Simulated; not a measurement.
# I2Br4Cs2Pd, r2SCAN: a self-consistent calculation at fixed positions

Program: an electronic-structure code (development build), plane waves with its own PAW datasets. The cell is a known structure type with other elements put in, then strained and with its atoms displaced. It was generated, and needn't be a real material.

## Input

Lengths are in Å, energies in eV and positions fractional. Keys for the starting density, mixing and convergence are left out.

```yaml
crystal:
  lattice:
    - [-4.110088, 4.09875, 4.534615]
    - [4.105799, -4.103267, 4.534822]
    - [4.116566, 4.109745, -4.538707]
  atoms:
    - { symbol: I, position: [0.366223, 0.338345, 0.007984] }
    - { symbol: I, position: [0.632954, 0.671685, 0.037365] }
    - { symbol: Br, position: [0.200078, 0.158685, 0.369295] }
    - { symbol: Br, position: [0.193715, 0.782466, 0.017868] }
    - { symbol: Br, position: [0.851716, 0.830515, 0.627531] }
    - { symbol: Br, position: [0.821019, 0.216766, 0.018036] }
    - { symbol: Cs, position: [0.74094, 0.247641, 0.493305] }
    - { symbol: Cs, position: [0.254575, 0.738851, 0.514488] }
    - { symbol: Pd, position: [0.970111, 0.967737, 0.984548] }
kpoints:
  mp_grid: { grid: [3, 3, 3], shift: [0.0, 0.5, 0.5] }
magnetization:
  spin_polarized: false
scf:
  occupations: { method: fermi_dirac }
  lower_state_search: "off"
hamiltonian:
  pseudopotentials: { kind: paw }
  xc: r2scan
basis:
  ecutwfc: 500
```

## Result

- Free energy: -44592.9956 eV per cell, -4954.7773 eV per atom (its zero depends on the PAW datasets)
- Energy extrapolated to zero smearing: -44592.9954 eV per cell
- Valence electrons: 98
- k-points at the start of the run: 14
- Spin: not polarised

Electrons near each atom are the smooth valence density's integral over a sphere (radii in Å: I 1.40, Br 1.40, Cs 1.40, Pd 1.40). The spheres may overlap, only waves up to 11 Å⁻¹ are summed, and the values aren't ionic charges.

| Atom | Electrons |
|---|---|
| I 1 | 15.08 |
| I 2 | 15.09 |
| Br 3 | 6.32 |
| Br 4 | 6.20 |
| Br 5 | 6.47 |
| Br 6 | 6.22 |
| Cs 7 | 6.68 |
| Cs 8 | 6.68 |
| Pd 9 | 17.92 |

Long-wave Fourier components of the smooth valence density, as the integral over the cell of the density times exp(-iG·r), in electrons:

| h k l | d, Å | Re | Im |
|---|---|---|---|
| 1 0 -1 | 6.095 | 2.38 | -2.03 |
| 0 1 -1 | 6.089 | 5.63 | 0.23 |
| 0 1 0 | 6.089 | 8.78 | 3.83 |
| 1 0 0 | 6.083 | 5.10 | 1.84 |
| 0 0 1 | 5.814 | 34.8 | -3.57 |
| 1 -1 0 | 5.805 | 33.0 | -0.63 |
| 1 1 -1 | 4.535 | 16.2 | 2.10 |
| 1 -1 -1 | 4.111 | 34.1 | 3.29 |
| 1 -1 1 | 4.104 | 34.4 | 0.33 |
| 1 1 -2 | 3.578 | 18.9 | 4.87 |
| 0 2 -1 | 3.574 | 11.0 | 3.68 |
| 2 0 -1 | 3.573 | 22.1 | 1.44 |
| 1 1 0 | 3.573 | 16.3 | 5.83 |
| 1 0 -2 | 3.410 | -7.24 | -3.31 |

This state isn't known to be the ground state.
